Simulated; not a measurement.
# Os2F12K2, r2SCAN: a self-consistent calculation at fixed positions

Program: an electronic-structure code (development build), plane waves with its own PAW datasets. The cell is a slab in vacuum. It was generated, and needn't be a real material.

## Input

Lengths are in Å, energies in eV and positions fractional. Keys for the starting density, mixing and convergence are left out.

```yaml
crystal:
  lattice:
    - [5.060875, 0.0, 0.0]
    - [-0.604523, 4.989377, 0.0]
    - [0.0, 0.0, 19.407236]
  atoms:
    - { symbol: Os, position: [0.988381, 0.993825, 0.011351] }
    - { symbol: Os, position: [0.873894, 0.855503, 0.26597] }
    - { symbol: F, position: [0.007132, 0.57756, 0.212589] }
    - { symbol: F, position: [0.883967, 0.447992, 0.464496] }
    - { symbol: F, position: [0.698636, 0.992039, 0.195391] }
    - { symbol: F, position: [0.569028, 0.851656, 0.446826] }
    - { symbol: F, position: [0.690014, 0.764798, 0.042039] }
    - { symbol: F, position: [0.561436, 0.609057, 0.292659] }
    - { symbol: F, position: [0.874634, 0.247096, 0.068909] }
    - { symbol: F, position: [0.743927, 0.103624, 0.319234] }
    - { symbol: F, position: [0.165589, 0.850346, 0.086094] }
    - { symbol: F, position: [0.026579, 0.694862, 0.336213] }
    - { symbol: F, position: [0.172857, 0.075382, 0.236452] }
    - { symbol: F, position: [0.047909, 0.936121, 0.494468] }
    - { symbol: K, position: [0.433283, 0.423641, 0.139499] }
    - { symbol: K, position: [0.335093, 0.26503, 0.396087] }
kpoints:
  mp_grid: { grid: [4, 4, 1], shift: [0.0, 0.0, 0.0] }
magnetization:
  spin_polarized: false
scf:
  occupations: { method: fermi_dirac, width: 0.1101 }
  lower_state_search: "off"
hamiltonian:
  pseudopotentials: { kind: paw }
  xc: r2scan
basis:
  ecutwfc: 500
```

## Result

- Free energy: -35583.5177 eV per cell, -2223.9699 eV per atom (its zero depends on the PAW datasets)
- Energy extrapolated to zero smearing: -35583.0308 eV per cell
- Valence electrons: 134
- k-points at the start of the run: 10
- Spin: not polarised

Electrons near each atom are the smooth valence density's integral over a sphere (radii in Å: Os 1.40, F 0.96, K 1.40). The spheres may overlap, only waves up to 11 Å⁻¹ are summed, and the values aren't ionic charges.

| Atom | Electrons |
|---|---|
| Os 1 | 15.15 |
| Os 2 | 16.15 |
| F 3 | 6.74 |
| F 4 | 6.41 |
| F 5 | 6.79 |
| F 6 | 6.43 |
| F 7 | 6.74 |
| F 8 | 6.71 |
| F 9 | 6.76 |
| F 10 | 6.77 |
| F 11 | 6.73 |
| F 12 | 6.75 |
| F 13 | 6.76 |
| F 14 | 6.37 |
| K 15 | 7.79 |
| K 16 | 7.79 |

Long-wave Fourier components of the smooth valence density, as its integral over the cell times exp(-iG·r), in electrons:

| h k l | d, Å | Re | Im |
|---|---|---|---|
| 0 0 1 | 19.407 | 7.30 | -80.5 |
| 0 0 2 | 9.704 | 1.35 | -0.46 |
| 0 0 3 | 6.469 | 10.3 | -8.20 |
| 1 0 0 | 5.024 | 29.4 | 19.0 |
| 0 1 0 | 4.989 | 25.9 | 17.7 |
| 1 0 1 | 4.864 | 21.5 | -9.49 |
| 1 0 -1 | 4.864 | -3.18 | 13.5 |
| 0 0 4 | 4.852 | 30.6 | -11.2 |
| 0 1 1 | 4.832 | 22.1 | -9.15 |
| 0 1 -1 | 4.832 | -1.59 | 10.1 |
| 1 0 2 | 4.462 | 4.57 | -6.60 |
| 1 0 -2 | 4.462 | 10.1 | 0.24 |
| 0 1 2 | 4.437 | 6.70 | -6.62 |
| 0 1 -2 | 4.437 | 9.16 | -3.38 |

This state isn't known to be the ground state.
